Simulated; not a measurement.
# F4Mn2, PBE0: a self-consistent calculation at fixed positions

Program: an electronic-structure code (development build), plane waves with its own PAW datasets. The cell is strained, with displaced atoms. It was generated, and needn't be a real material.

## Input

Lengths are in Å, energies in eV and positions fractional. Keys for the starting density, mixing and convergence are left out.

```yaml
crystal:
  lattice:
    - [4.756285, -0.000552, -0.002452]
    - [-0.000552, 4.763361, -0.004407]
    - [-0.00167, -0.003002, 3.268236]
  atoms:
    - { symbol: F, position: [0.305196, 0.28361, 0.028539] }
    - { symbol: F, position: [0.192178, 0.799784, 0.457813] }
    - { symbol: F, position: [0.710773, 0.70105, 0.985511] }
    - { symbol: F, position: [0.814852, 0.162362, 0.520577] }
    - { symbol: Mn, position: [0.005435, 0.029479, 0.014421], spin: 4.5 }
    - { symbol: Mn, position: [0.456375, 0.493935, 0.50825], spin: -4.5 }
kpoints:
  mp_grid: { grid: [2, 2, 3], shift: [0, 0, 0] }
magnetization:
  spin_polarized: true
scf:
  occupations: { method: gaussian, width: 0.0209 }
hamiltonian:
  pseudopotentials: { kind: paw }
  xc: pbe0
basis:
  ecutwfc: 420
```

## Result

The hybrid ran on the mesh above. Its free energy and density were then corrected to a 4×4×6 mesh, by adding the change that a PBE run showed between the two meshes.

- Free energy: -11034.5492 eV per cell, -1839.0915 eV per atom (its zero depends on the PAW datasets)
- Valence electrons: 58
- k-points at the start of the run: 8
- Spin: collinear
- Total spin moment of the cell: about 0.0 μB

Electrons near each atom are the smooth valence density's integral over a sphere (radii in Å: F 0.96, Mn 1.40). The spheres may overlap, only waves up to 11 Å⁻¹ are summed, and the values aren't ionic charges. The spin moments are the program's own, from other spheres that don't overlap.

| Atom | Electrons | Spin moment, μB |
|---|---|---|
| F 1 | 6.85 | -0.01 |
| F 2 | 6.81 | 0.00 |
| F 3 | 6.75 | -0.02 |
| F 4 | 6.81 | 0.06 |
| Mn 5 | 14.68 | 3.96 |
| Mn 6 | 14.18 | -4.05 |

Long-wave Fourier components of the smooth valence density, as its integral over the cell times exp(-iG·r), in electrons:

| h k l | d, Å | Re | Im |
|---|---|---|---|
| 0 1 0 | 4.763 | 1.90 | -2.20 |
| 1 0 0 | 4.756 | 1.58 | -3.63 |
| 1 -1 0 | 3.366 | 25.1 | 4.20 |
| 1 1 0 | 3.365 | 22.8 | 2.09 |
| 0 0 1 | 3.268 | 0.12 | -1.69 |
| 0 1 -1 | 2.697 | 11.9 | -0.48 |
| 1 0 -1 | 2.695 | 15.3 | 3.84 |
| 0 1 1 | 2.693 | 12.7 | -3.24 |
| 1 0 1 | 2.692 | 9.01 | 1.08 |
| 0 2 0 | 2.382 | 3.04 | -4.81 |
| 2 0 0 | 2.378 | 1.91 | 5.15 |
| 1 1 -1 | 2.347 | -17.2 | -4.92 |
| 1 -1 1 | 2.345 | 14.3 | -2.75 |
| 1 -1 -1 | 2.344 | 16.9 | -2.49 |

This state isn't known to be the ground state.
